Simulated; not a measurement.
# Sm2Li4O4, r2SCAN +U: a self-consistent calculation at fixed positions

Program: an electronic-structure code (development build), plane waves with its own PAW datasets. The cell is a known structure type with other elements put in, at an estimated volume. It was generated, and needn't be a real material.

## Input

Lengths are in Å, energies in eV and positions fractional. Keys for the starting density, mixing and convergence are left out.

```yaml
crystal:
  lattice:
    - [4.0454931, 3.21800531, 0.0]
    - [-4.0454931, 3.21800531, 0.0]
    - [2.02274605, 1.60900265, -5.05902947]
  atoms:
    - { symbol: Sm, position: [0.0, 0.0, 0.0] }
    - { symbol: Sm, position: [0.5, 0.5, 0.0] }
    - { symbol: Li, position: [0.265, 0.0, 0.47] }
    - { symbol: Li, position: [0.765, 0.5, 0.47] }
    - { symbol: Li, position: [0.235, 0.5, 0.53] }
    - { symbol: Li, position: [0.735, 0.0, 0.53] }
    - { symbol: O, position: [0.393, 0.25, 0.714] }
    - { symbol: O, position: [0.893, 0.75, 0.714] }
    - { symbol: O, position: [0.107, 0.25, 0.286] }
    - { symbol: O, position: [0.607, 0.75, 0.286] }
kpoints:
  mp_grid: { grid: [4, 4, 4], shift: [0.0, 0.0, 0.0] }
magnetization:
  spin_polarized: true
scf:
  occupations: { method: fermi_dirac }
hamiltonian:
  pseudopotentials: { kind: paw }
  xc: r2scan
  hubbard:
    projectors: all-electron-ortho-atomic
    sites: [{ species: Sm, l: f, u_eff: 3.48 }]
total_charge: 2
basis:
  ecutwfc: 500
```

## Result

- Free energy: -19638.9321 eV per cell, -1963.8932 eV per atom (its zero depends on the PAW datasets)
- Energy extrapolated to zero smearing: -19638.9319 eV per cell
- Valence electrons: 66
- k-points at the start of the run: 36 (the crystal's symmetry wasn't imposed)
- Spin: collinear
- Total spin moment of the cell: about 10.0 μB

Electrons near each atom are the smooth valence density's integral over a sphere (radii in Å: Sm 1.40, Li 1.40, O 0.95). The spheres may overlap, only waves up to 11 Å⁻¹ are summed, and the values aren't ionic charges. The spin moments are the program's own, from other spheres that don't overlap.

| Atom | Electrons | Spin moment, μB |
|---|---|---|
| Sm 1 | 13.91 | 4.86 |
| Sm 2 | 13.91 | 4.86 |
| Li 3 | 3.10 | 0.00 |
| Li 4 | 3.10 | 0.00 |
| Li 5 | 3.10 | 0.00 |
| Li 6 | 3.10 | 0.00 |
| O 7 | 5.73 | -0.06 |
| O 8 | 5.73 | -0.06 |
| O 9 | 5.73 | -0.06 |
| O 10 | 5.73 | -0.06 |

Long-wave Fourier components of the smooth valence density, as its integral over the cell times exp(-iG·r), in electrons:

| h k l | d, Å | Re | Im |
|---|---|---|---|
| 0 0 1 | 5.059 | 9.96 | 0.00 |
| 1 -1 0 | 3.756 | 33.4 | 0.00 |
| 1 -1 1 | 3.756 | 33.4 | 0.00 |
| 1 1 0 | 3.067 | 5.10 | 0.00 |
| 1 1 1 | 3.067 | 5.10 | 0.00 |
| 1 -1 -1 | 2.591 | 2.05 | 0.00 |
| 1 -1 2 | 2.591 | 2.05 | 0.00 |
| 0 0 2 | 2.530 | 6.28 | 0.00 |
| 0 2 0 | 2.518 | 5.38 | 0.00 |
| 2 0 1 | 2.518 | 5.38 | 0.00 |
| 1 1 -1 | 2.328 | 27.9 | 0.00 |
| 1 1 2 | 2.328 | 27.9 | 0.00 |
| 2 0 0 | 2.255 | 9.19 | 0.00 |
| 0 2 1 | 2.255 | 9.19 | 0.00 |

This state isn't known to be the ground state. An open f shell has many self-consistent states, and a run often ends in a higher one.
